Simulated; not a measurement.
# AsRu, PBE with spin-orbit coupling: a self-consistent calculation at fixed positions

Program: an electronic-structure code (development build), plane waves with its own PAW datasets. The cell is a known structure type with other elements put in, at an estimated volume. It was generated, and needn't be a real material.

## Input

Lengths are in Å, energies in eV and positions fractional. Keys for the starting density, mixing and convergence are left out.

```yaml
crystal:
  lattice:
    - [3.23206716, 0.0, 0.0]
    - [0.0, 3.23206716, 0.0]
    - [0.0, 0.0, 3.23206716]
  atoms:
    - { symbol: As, position: [0.5, 0.5, 0.5] }
    - { symbol: Ru, position: [0.0, 0.0, 0.0], spin: 2, spin_axis: [0.0, 0.0, 1.0] }
kpoints:
  mp_grid: { grid: [6, 6, 6], shift: [0.5, 0.5, 0.5] }
magnetization:
  noncollinear: true
  spin_orbit: true
scf:
  occupations: { method: fermi_dirac }
hamiltonian:
  pseudopotentials: { kind: paw_fr }
  xc: pbe
basis:
  ecutwfc: 420
```

## Result

- Free energy: -10736.1907 eV per cell, -5368.0954 eV per atom (its zero depends on the PAW datasets)
- Energy extrapolated to zero smearing: -10736.1670 eV per cell
- Valence electrons: 31
- k-points at the start of the run: 18
- Spin: spinor wavefunctions, with every site's spin moment under 0.01 μB

Electrons near each atom are the smooth valence density's integral over a sphere (radii in Å: As 1.40, Ru 1.40). The spheres may overlap, only waves up to 11 Å⁻¹ are summed, and the values aren't ionic charges.

| Atom | Electrons |
|---|---|
| As 1 | 13.97 |
| Ru 2 | 14.91 |

Long-wave Fourier components of the smooth valence density, as its integral over the cell times exp(-iG·r), in electrons:

| h k l | d, Å | Re | Im |
|---|---|---|---|
| 0 0 1 | 3.232 | -0.19 | 0.00 |
| 0 1 0 | 3.232 | -0.19 | 0.00 |
| 1 0 0 | 3.232 | -0.19 | 0.00 |
| 0 1 1 | 2.285 | 15.2 | 0.00 |
| 0 1 -1 | 2.285 | 15.2 | 0.00 |
| 1 0 1 | 2.285 | 15.2 | 0.00 |
| 1 0 -1 | 2.285 | 15.2 | 0.00 |
| 1 1 0 | 2.285 | 15.2 | 0.00 |
| 1 -1 0 | 2.285 | 15.2 | 0.00 |
| 1 1 1 | 1.866 | -1.52 | 0.00 |
| 1 1 -1 | 1.866 | -1.52 | 0.00 |
| 1 -1 1 | 1.866 | -1.52 | 0.00 |
| 1 -1 -1 | 1.866 | -1.52 | 0.00 |
| 0 0 2 | 1.616 | 9.36 | 0.00 |

This state isn't known to be the ground state.
